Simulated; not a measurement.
# FeO2, r2SCAN: a self-consistent calculation at fixed positions

Program: an electronic-structure code (development build), plane waves with its own PAW datasets. The cell is a known structure type with other elements put in, then strained and with its atoms displaced. It was generated, and needn't be a real material.

## Input

Lengths are in Å, energies in eV and positions fractional. Keys for the starting density, mixing and convergence are left out.

```yaml
crystal:
  lattice:
    - [-0.039955, 2.244335, 2.177286]
    - [2.249326, -0.043948, 2.181279]
    - [2.243131, 2.242133, -0.037753]
  atoms:
    - { symbol: Fe, position: [0.016269, 0.964925, 0.982036] }
    - { symbol: O, position: [0.247946, 0.191464, 0.266303] }
    - { symbol: O, position: [0.764039, 0.790948, 0.752139] }
kpoints:
  mp_grid: { grid: [7, 7, 7], shift: [0.0, 0.0, 0.0] }
magnetization:
  spin_polarized: true
scf:
  occupations: { method: tetrahedron }
hamiltonian:
  pseudopotentials: { kind: paw }
  xc: r2scan
basis:
  ecutwfc: 500
```

## Result

- Free energy: -5619.3485 eV per cell, -1873.1162 eV per atom (its zero depends on the PAW datasets)
- Valence electrons: 28
- k-points at the start of the run: 172
- Spin: collinear, with every site's spin moment under 0.01 μB

Electrons near each atom are the smooth valence density's integral over a sphere (radii in Å: Fe 1.40, O 0.95). The spheres may overlap, only waves up to 11 Å⁻¹ are summed, and the values aren't ionic charges.

| Atom | Electrons |
|---|---|
| Fe 1 | 17.62 |
| O 2 | 5.79 |
| O 3 | 5.85 |

Long-wave Fourier components of the smooth valence density, as its integral over the cell times exp(-iG·r), in electrons:

| h k l | d, Å | Re | Im |
|---|---|---|---|
| 0 1 0 | 2.610 | 12.6 | 2.40 |
| 1 0 0 | 2.603 | 10.7 | -1.07 |
| 0 0 1 | 2.601 | 9.96 | 1.18 |
| 1 1 1 | 2.543 | 7.52 | 2.41 |
| 0 1 1 | 2.266 | 2.06 | 3.10 |
| 1 0 1 | 2.264 | 2.38 | 0.78 |
| 1 1 0 | 2.198 | 2.68 | 0.97 |
| 1 -1 0 | 1.618 | 10.3 | -2.47 |
| 0 1 -1 | 1.592 | 10.3 | 1.13 |
| 1 0 -1 | 1.590 | 10.4 | -1.30 |
| 1 1 2 | 1.585 | 9.93 | 1.78 |
| 1 2 1 | 1.565 | 8.86 | 2.78 |
| 2 1 1 | 1.562 | 9.91 | 0.51 |
| 1 -1 1 | 1.375 | 4.16 | -0.93 |

This state isn't known to be the ground state.
